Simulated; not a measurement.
# Ca2Ti4O8, PBE +U: a self-consistent calculation at fixed positions

Program: an electronic-structure code (development build), plane waves with its own PAW datasets. The cell is a known structure type with other elements put in, then strained and with its atoms displaced. It was generated, and needn't be a real material.

## Input

Lengths are in Å, energies in eV and positions fractional. Keys for the starting density, mixing and convergence are left out.

```yaml
crystal:
  lattice:
    - [-0.303897, 4.592832, 4.485779]
    - [4.582921, -0.055383, 4.237265]
    - [4.562949, 4.324346, -0.035411]
  atoms:
    - { symbol: Ca, position: [0.993281, 0.002338, 0.007241] }
    - { symbol: Ca, position: [0.241353, 0.244003, 0.221267] }
    - { symbol: Ti, position: [0.619953, 0.627485, 0.615278] }
    - { symbol: Ti, position: [0.106108, 0.633157, 0.623168] }
    - { symbol: Ti, position: [0.609597, 0.613857, 0.124356] }
    - { symbol: Ti, position: [0.611467, 0.175715, 0.615024] }
    - { symbol: O, position: [0.388378, 0.417863, 0.362735] }
    - { symbol: O, position: [0.405793, 0.86052, 0.895481] }
    - { symbol: O, position: [0.412932, 0.390515, 0.78777] }
    - { symbol: O, position: [0.822624, 0.428405, 0.869535] }
    - { symbol: O, position: [0.826713, 0.397975, 0.37765] }
    - { symbol: O, position: [0.860338, 0.852511, 0.857082] }
    - { symbol: O, position: [0.411538, 0.847075, 0.377905] }
    - { symbol: O, position: [0.875844, 0.870566, 0.395913] }
kpoints:
  mp_grid: { grid: [3, 4, 4], shift: [0.0, 0.5, 0.5] }
magnetization:
  spin_polarized: true
scf:
  occupations: { method: fermi_dirac, width: 0.022 }
hamiltonian:
  pseudopotentials: { kind: paw }
  xc: pbe
  hubbard:
    projectors: all-electron-ortho-atomic
    sites: [{ species: Ti, l: d, u_eff: 1.56 }]
basis:
  ecutwfc: 420
```

## Result

- Free energy: -18185.3425 eV per cell, -1298.9530 eV per atom (its zero depends on the PAW datasets)
- Energy extrapolated to zero smearing: -18185.3408 eV per cell
- Valence electrons: 116
- k-points at the start of the run: 24
- Spin: collinear
- Total spin moment of the cell: about 2.0 μB

Electrons near each atom are the smooth valence density's integral over a sphere (radii in Å: Ca 1.40, Ti 1.40, O 0.95). The spheres may overlap, only waves up to 11 Å⁻¹ are summed, and the values aren't ionic charges. The spin moments are the program's own, from other spheres that don't overlap.

| Atom | Electrons | Spin moment, μB |
|---|---|---|
| Ca 1 | 8.92 | 0.00 |
| Ca 2 | 8.69 | 0.00 |
| Ti 3 | 11.27 | -0.56 |
| Ti 4 | 10.91 | 0.86 |
| Ti 5 | 11.59 | 0.42 |
| Ti 6 | 11.49 | 0.56 |
| O 7 | 5.75 | -0.01 |
| O 8 | 5.68 | 0.00 |
| O 9 | 5.83 | -0.02 |
| O 10 | 5.72 | 0.00 |
| O 11 | 5.74 | 0.01 |
| O 12 | 5.68 | 0.00 |
| O 13 | 5.71 | 0.01 |
| O 14 | 5.72 | -0.02 |

Long-wave Fourier components of the smooth valence density, as its integral over the cell times exp(-iG·r), in electrons:

| h k l | d, Å | Re | Im |
|---|---|---|---|
| 1 0 0 | 5.536 | -12.1 | 11.5 |
| 0 1 0 | 5.141 | -12.6 | 9.37 |
| 0 0 1 | 5.119 | -8.44 | 6.64 |
| 1 1 1 | 5.078 | -12.3 | -10.9 |
| 0 1 1 | 4.709 | 3.77 | -1.78 |
| 1 0 1 | 4.475 | -0.62 | -1.53 |
| 1 1 0 | 4.370 | 5.48 | -1.29 |
| 1 -1 0 | 3.360 | 14.9 | -5.50 |
| 1 0 -1 | 3.303 | 13.6 | -0.73 |
| 2 1 1 | 3.199 | 12.5 | 0.20 |
| 1 1 2 | 3.139 | 13.0 | -4.75 |
| 1 2 1 | 3.112 | 13.5 | 7.30 |
| 0 1 -1 | 3.058 | 12.9 | 2.42 |
| 1 -1 -1 | 2.928 | 8.58 | 14.8 |

This state isn't known to be the ground state.
